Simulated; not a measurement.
# Al2N6Ti8, a composed functional: a self-consistent calculation at fixed positions

Program: an electronic-structure code (development build), plane waves with its own PAW datasets. The cell matches entry 1526338 of the Crystallography Open Database, at 0.976 times its volume per atom.

## Input

Lengths are in Å, energies in eV and positions fractional. Keys for the starting density, mixing and convergence are left out.

```yaml
crystal:
  lattice:
    - [1.483316, 2.569177, 0.0]
    - [-1.483316, 2.569177, 0.0]
    - [0.0, 0.0, 23.205393]
  atoms:
    - { symbol: Al, position: [0.3333, 0.3334, 0.25] }
    - { symbol: Al, position: [0.6666, 0.6667, 0.75] }
    - { symbol: "N", position: [0.0, 0.0, 0.0] }
    - { symbol: "N", position: [0.0, 0.0, 0.5] }
    - { symbol: Ti, position: [0.0, 0.0, 0.1547] }
    - { symbol: Ti, position: [0.0, 0.0, 0.6547] }
    - { symbol: Ti, position: [0.0, 0.0, 0.3453] }
    - { symbol: Ti, position: [0.0, 0.0, 0.8453] }
    - { symbol: Ti, position: [0.3333, 0.3334, 0.0542] }
    - { symbol: Ti, position: [0.6666, 0.6667, 0.5542] }
    - { symbol: Ti, position: [0.3333, 0.3334, 0.4458] }
    - { symbol: Ti, position: [0.6667, 0.6667, 0.9458] }
    - { symbol: "N", position: [0.6667, 0.6666, 0.10496] }
    - { symbol: "N", position: [0.3334, 0.3333, 0.60496] }
    - { symbol: "N", position: [0.6667, 0.6666, 0.39504] }
    - { symbol: "N", position: [0.3333, 0.3333, 0.89504] }
kpoints:
  mp_grid: { grid: [7, 7, 1], shift: [0.0, 0.0, 0.0] }
magnetization:
  spin_polarized: false
scf:
  occupations: { method: fermi_dirac }
  lower_state_search: "off"
hamiltonian:
  pseudopotentials: { kind: paw }
  xc: { exchange: r2scan, correlation: pbesol }
basis:
  ecutwfc: 500
```

## Result

- Free energy: -23490.9155 eV per cell, -1468.1822 eV per atom (its zero depends on the PAW datasets)
- Energy extrapolated to zero smearing: -23490.8544 eV per cell
- Valence electrons: 132
- k-points at the start of the run: 25
- Spin: not polarised

Electrons near each atom are the smooth valence density's integral over a sphere (radii in Å: Al 1.40, N 1.02, Ti 1.40). The spheres may overlap, only waves up to 11 Å⁻¹ are summed, and the values aren't ionic charges.

| Atom | Electrons |
|---|---|
| Al 1 | 2.22 |
| Al 2 | 2.22 |
| N 3 | 5.11 |
| N 4 | 5.11 |
| Ti 5 | 11.42 |
| Ti 6 | 11.42 |
| Ti 7 | 11.42 |
| Ti 8 | 11.42 |
| Ti 9 | 11.70 |
| Ti 10 | 11.70 |
| Ti 11 | 11.70 |
| Ti 12 | 11.70 |
| N 13 | 5.18 |
| N 14 | 5.18 |
| N 15 | 5.18 |
| N 16 | 5.18 |

Long-wave Fourier components of the smooth valence density, as its integral over the cell times exp(-iG·r), in electrons:

| h k l | d, Å | Re | Im |
|---|---|---|---|
| 0 0 2 | 11.603 | 28.1 | 0.00 |
| 0 0 4 | 5.801 | -24.5 | 0.00 |
| 0 0 6 | 3.868 | 10.4 | 0.00 |
| 0 0 8 | 2.901 | -9.16 | 0.00 |
| 0 1 0 | 2.569 | 12.5 | 0.00 |
| 1 0 0 | 2.569 | 12.5 | 0.00 |
| 1 1 0 | 2.569 | 12.5 | 0.00 |
| 0 1 1 | 2.554 | -1.41 | 0.00 |
| 0 1 -1 | 2.554 | 1.41 | 0.00 |
| 1 0 1 | 2.554 | -1.41 | 0.00 |
| 1 0 -1 | 2.554 | 1.42 | 0.00 |
| 1 1 1 | 2.554 | 1.41 | 0.00 |
| 1 1 -1 | 2.554 | -1.42 | 0.00 |
| 0 1 2 | 2.508 | -14.1 | 0.00 |

This state isn't known to be the ground state.
